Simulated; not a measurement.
# Cl10Pa2, r2SCAN: a self-consistent calculation at fixed positions

Program: an electronic-structure code (development build), plane waves with its own PAW datasets. The cell is strained, with displaced atoms. It was generated, and needn't be a real material.

## Input

Lengths are in Å, energies in eV and positions fractional. Keys for the starting density, mixing and convergence are left out.

```yaml
crystal:
  lattice:
    - [3.896642, 5.78633, -0.05436]
    - [4.107501, -5.934395, 0.018783]
    - [2.265538, 0.010697, -8.051968]
  atoms:
    - { symbol: Cl, position: [0.272897, 0.709989, 0.745874] }
    - { symbol: Cl, position: [0.698293, 0.269621, 0.263289] }
    - { symbol: Cl, position: [0.397937, 0.270616, 0.657073] }
    - { symbol: Cl, position: [0.737223, 0.601509, 0.842914] }
    - { symbol: Cl, position: [0.632691, 0.761433, 0.336555] }
    - { symbol: Cl, position: [0.247413, 0.367549, 0.169024] }
    - { symbol: Cl, position: [0.109227, 0.867583, 0.439501] }
    - { symbol: Cl, position: [0.146571, 0.868867, 0.048488] }
    - { symbol: Cl, position: [0.900158, 0.154812, 0.560599] }
    - { symbol: Cl, position: [0.879649, 0.111489, 0.922166] }
    - { symbol: Pa, position: [0.059619, 0.949813, 0.743889] }
    - { symbol: Pa, position: [0.928408, 0.089854, 0.252676] }
kpoints:
  mp_grid: { grid: [3, 3, 3], shift: [0.5, 0.0, 0.5] }
magnetization:
  spin_polarized: false
scf:
  occupations: { method: fermi_dirac }
  lower_state_search: "off"
hamiltonian:
  pseudopotentials: { kind: paw }
  xc: r2scan
basis:
  ecutwfc: 500
```

## Result

- Free energy: -38174.4863 eV per cell, -3181.2072 eV per atom (its zero depends on the PAW datasets)
- Energy extrapolated to zero smearing: -38174.4861 eV per cell
- Valence electrons: 96
- k-points at the start of the run: 14
- Spin: not polarised

Electrons near each atom are the smooth valence density's integral over a sphere (radii in Å: Cl 1.28, Pa 1.40). The spheres may overlap, only waves up to 11 Å⁻¹ are summed, and the values aren't ionic charges.

| Atom | Electrons |
|---|---|
| Cl 1 | 6.20 |
| Cl 2 | 6.29 |
| Cl 3 | 6.22 |
| Cl 4 | 6.20 |
| Cl 5 | 6.27 |
| Cl 6 | 6.35 |
| Cl 7 | 6.25 |
| Cl 8 | 6.21 |
| Cl 9 | 6.31 |
| Cl 10 | 6.33 |
| Pa 11 | 9.64 |
| Pa 12 | 9.84 |

Long-wave Fourier components of the smooth valence density, as its integral over the cell times exp(-iG·r), in electrons:

| h k l | d, Å | Re | Im |
|---|---|---|---|
| 0 0 1 | 8.041 | -1.60 | 0.88 |
| 0 1 0 | 6.546 | 22.5 | -2.99 |
| 1 0 0 | 6.318 | 23.3 | 0.23 |
| 1 -1 0 | 5.857 | 17.4 | 1.24 |
| 0 1 1 | 5.757 | -13.4 | 0.91 |
| 1 0 1 | 5.649 | 12.1 | 0.37 |
| 1 -1 1 | 4.764 | 12.4 | 1.19 |
| 1 -1 -1 | 4.705 | -13.0 | -2.23 |
| 0 1 -1 | 4.592 | 5.13 | 2.20 |
| 1 0 -1 | 4.486 | -5.75 | -1.69 |
| 0 0 2 | 4.021 | -18.3 | 1.69 |
| 1 1 1 | 3.914 | 0.16 | 2.08 |
| 1 1 0 | 3.845 | 28.1 | -0.58 |
| 0 1 2 | 3.837 | -11.2 | 4.00 |

This state isn't known to be the ground state.
